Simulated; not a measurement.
# Ge2CeAg2, r2SCAN +U with spin-orbit coupling: a self-consistent calculation at fixed positions

Program: an electronic-structure code (development build), plane waves with its own PAW datasets. The cell is strained, with displaced atoms. It was generated, and needn't be a real material.

## Input

Lengths are in Å, energies in eV and positions fractional. Keys for the starting density, mixing and convergence are left out.

```yaml
crystal:
  lattice:
    - [-0.025998, 4.358167, -0.018418]
    - [4.318608, -0.025998, 0.016239]
    - [2.125573, 2.189599, -5.384648]
  atoms:
    - { symbol: Ge, position: [0.306303, 0.34332, 0.260642] }
    - { symbol: Ge, position: [0.611282, 0.669574, 0.731016] }
    - { symbol: Ce, position: [0.002254, 0.051327, 0.01691], spin: 1, spin_axis: [0.34343, 0.35377, -0.87] }
    - { symbol: Ag, position: [0.799378, 0.293951, 0.459277] }
    - { symbol: Ag, position: [0.239974, 0.762282, 0.490252] }
kpoints:
  mp_grid: { grid: [5, 5, 4], shift: [0.5, 0.5, 0.0] }
magnetization:
  noncollinear: true
  spin_orbit: true
scf:
  occupations: { method: fermi_dirac }
hamiltonian:
  pseudopotentials: { kind: paw_fr }
  xc: r2scan
  hubbard:
    projectors: all-electron-ortho-atomic
    sites: [{ species: Ce, l: f, u_eff: 5.57 }]
basis:
  ecutwfc: 500
```

## Result

- Free energy: -30367.6582 eV per cell, -6073.5316 eV per atom (its zero depends on the PAW datasets)
- Energy extrapolated to zero smearing: -30367.6332 eV per cell
- Valence electrons: 78
- k-points at the start of the run: 100
- Spin: spinor wavefunctions
- Total spin moment of the cell: about (0.3, 0.4, -0.9) μB

Electrons near each atom are the smooth valence density's integral over a sphere (radii in Å: Ge 1.40, Ce 1.40, Ag 1.40). The spheres may overlap, only waves up to 11 Å⁻¹ are summed, and the values aren't ionic charges. The spin moments are the program's own, under a smooth weight round each atom that overlaps its neighbours', so an atom can show some of a neighbour's spin and they needn't add up to the total.

| Atom | Electrons | Spin moment (x, y, z), μB |
|---|---|---|
| Ge 1 | 13.64 | 0.00, 0.00, 0.00 |
| Ge 2 | 13.06 | 0.00, 0.00, 0.01 |
| Ce 3 | 9.24 | 0.32, 0.33, -0.80 |
| Ag 4 | 18.58 | 0.00, 0.00, 0.00 |
| Ag 5 | 18.41 | 0.00, 0.00, 0.00 |

Eigenvalues of the Hubbard occupation matrices (spin and orbital together):

- Ce 3 4f: 0.00 0.00 0.00 0.00 0.00 0.00 0.00 0.01 0.01 0.01 0.01 0.01 0.01 0.99

Long-wave Fourier components of the smooth valence density, as its integral over the cell times exp(-iG·r), in electrons:

| h k l | d, Å | Re | Im |
|---|---|---|---|
| 0 0 1 | 5.383 | -26.2 | -6.18 |
| 1 0 1 | 4.051 | -12.4 | -5.73 |
| 1 0 0 | 4.027 | -0.21 | -4.09 |
| 0 1 0 | 4.018 | -8.18 | -1.14 |
| 0 1 1 | 3.998 | -11.8 | -2.57 |
| 1 -1 0 | 3.086 | -2.40 | 5.89 |
| 1 1 1 | 3.049 | -2.73 | 6.10 |
| 1 0 2 | 2.782 | 16.3 | 3.11 |
| 0 1 -1 | 2.770 | 24.8 | -3.50 |
| 1 0 -1 | 2.759 | 13.1 | 5.92 |
| 0 1 2 | 2.750 | 17.8 | -1.49 |
| 0 0 2 | 2.692 | 7.25 | 5.37 |
| 1 -1 1 | 2.691 | 23.5 | 4.65 |
| 1 -1 -1 | 2.664 | 25.3 | -1.08 |

This state isn't known to be the ground state. An open f shell has many self-consistent states, and a run often ends in a higher one.
